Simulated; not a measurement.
# Ca16O15, PBE: a self-consistent calculation at fixed positions

Program: an electronic-structure code (development build), plane waves with its own PAW datasets. The cell is a crystal's, with a point defect. It was generated, and needn't be a real material.

## Input

Lengths are in Å, energies in eV and positions fractional. Keys for the starting density, mixing and convergence are left out.

```yaml
crystal:
  lattice:
    - [-4.86776492, 4.86776492, 4.86776492]
    - [4.86776492, -4.86776492, 4.86776492]
    - [4.86776492, 4.86776492, -4.86776492]
  atoms:
    - { symbol: Ca, position: [0.001926056, 0.001926056, 0.0], spin: 0.1667 }
    - { symbol: Ca, position: [0.001926056, 0.25, 0.751926056], spin: 0.1667 }
    - { symbol: Ca, position: [0.0, 0.5, 0.5] }
    - { symbol: Ca, position: [0.0, 0.75, 0.25] }
    - { symbol: Ca, position: [0.25, 0.001926056, 0.751926056], spin: 0.1667 }
    - { symbol: Ca, position: [0.25, 0.25, 0.5] }
    - { symbol: Ca, position: [0.25, 0.498073944, 0.248073944], spin: 0.1667 }
    - { symbol: Ca, position: [0.25, 0.75, 0.0] }
    - { symbol: Ca, position: [0.5, 0.0, 0.5] }
    - { symbol: Ca, position: [0.498073944, 0.25, 0.248073944], spin: 0.1667 }
    - { symbol: Ca, position: [0.498073944, 0.498073944, 0.0], spin: 0.1667 }
    - { symbol: Ca, position: [0.5, 0.75, 0.75] }
    - { symbol: Ca, position: [0.75, 0.0, 0.25] }
    - { symbol: Ca, position: [0.75, 0.25, 0.0] }
    - { symbol: Ca, position: [0.75, 0.5, 0.75] }
    - { symbol: Ca, position: [0.75, 0.75, 0.5] }
    - { symbol: O, position: [0.5, 0.5, 0.5] }
    - { symbol: O, position: [0.5, 0.75, 0.25] }
    - { symbol: O, position: [0.5, 0.0, 0.0] }
    - { symbol: O, position: [0.5, 0.25, 0.75] }
    - { symbol: O, position: [0.75, 0.5, 0.25] }
    - { symbol: O, position: [0.75, 0.75, 0.0] }
    - { symbol: O, position: [0.75, 0.0, 0.75] }
    - { symbol: O, position: [0.75, 0.25, 0.5] }
    - { symbol: O, position: [0.0, 0.5, 0.0] }
    - { symbol: O, position: [0.0, 0.75, 0.75] }
    - { symbol: O, position: [0.0, 0.0, 0.5] }
    - { symbol: O, position: [0.0, 0.25, 0.25] }
    - { symbol: O, position: [0.25, 0.5, 0.75] }
    - { symbol: O, position: [0.25, 0.75, 0.5] }
    - { symbol: O, position: [0.25, 0.0, 0.25] }
kpoints:
  mp_grid: { grid: [3, 3, 3], shift: [0.0, 0.0, 0.0] }
magnetization:
  spin_polarized: true
scf:
  occupations: { method: fermi_dirac, width: 0.0315 }
hamiltonian:
  pseudopotentials: { kind: paw }
  xc: pbe
basis:
  ecutwfc: 420
total_charge: 1
```

## Result

- Free energy: -37641.2575 eV per cell, -1214.2341 eV per atom (its zero depends on the PAW datasets)
- Energy extrapolated to zero smearing: -37641.2575 eV per cell
- Valence electrons: 249
- k-points at the start of the run: 4
- Spin: collinear

Electrons near each atom are the smooth valence density's integral over a sphere (radii in Å: Ca 1.40, O 0.95). The spheres may overlap, only waves up to 11 Å⁻¹ are summed, and the values aren't ionic charges. The spin moments are the program's own, from other spheres that don't overlap.

| Atom | Electrons | Spin moment, μB |
|---|---|---|
| Ca 1 | 8.57 | 0.02 |
| Ca 2 | 8.57 | 0.02 |
| Ca 3 | 8.58 | 0.00 |
| Ca 4 | 8.58 | 0.00 |
| Ca 5 | 8.57 | 0.02 |
| Ca 6 | 8.59 | 0.00 |
| Ca 7 | 8.57 | 0.02 |
| Ca 8 | 8.59 | 0.00 |
| Ca 9 | 8.58 | 0.00 |
| Ca 10 | 8.57 | 0.02 |
| Ca 11 | 8.57 | 0.02 |
| Ca 12 | 8.58 | 0.00 |
| Ca 13 | 8.58 | 0.00 |
| Ca 14 | 8.59 | 0.00 |
| Ca 15 | 8.58 | 0.00 |
| Ca 16 | 8.59 | 0.00 |
| O 17 | 5.63 | 0.01 |
| O 18 | 5.63 | 0.01 |
| O 19 | 5.63 | 0.01 |
| O 20 | 5.63 | 0.01 |
| O 21 | 5.63 | 0.01 |
| O 22 | 5.63 | 0.01 |
| O 23 | 5.63 | 0.01 |
| O 24 | 5.63 | 0.01 |
| O 25 | 5.63 | 0.01 |
| O 26 | 5.63 | 0.01 |
| O 27 | 5.63 | 0.01 |
| O 28 | 5.63 | 0.01 |
| O 29 | 5.63 | 0.01 |
| O 30 | 5.63 | 0.01 |
| O 31 | 5.63 | 0.01 |

Long-wave Fourier components of the smooth valence density, as its integral over the cell times exp(-iG·r), in electrons:

| h k l | d, Å | Re | Im |
|---|---|---|---|
| 0 0 1 | 6.884 | -5.51 | 0.00 |
| 0 1 0 | 6.884 | 0.00 | 5.51 |
| 0 1 -1 | 6.884 | 0.00 | 5.51 |
| 1 0 0 | 6.884 | 0.00 | 5.51 |
| 1 0 -1 | 6.884 | 0.00 | 5.51 |
| 1 -1 0 | 6.884 | -5.51 | 0.00 |
| 1 1 -1 | 4.868 | 5.67 | 0.00 |
| 1 -1 1 | 4.868 | -5.67 | 0.00 |
| 1 -1 -1 | 4.868 | -5.67 | 0.00 |
| 0 1 1 | 3.974 | 0.00 | 4.95 |
| 0 1 -2 | 3.974 | 0.00 | 4.95 |
| 0 2 -1 | 3.974 | 4.95 | 0.00 |
| 1 0 1 | 3.974 | 0.00 | 4.95 |
| 1 0 -2 | 3.974 | 0.00 | 4.95 |

This state isn't known to be the ground state.
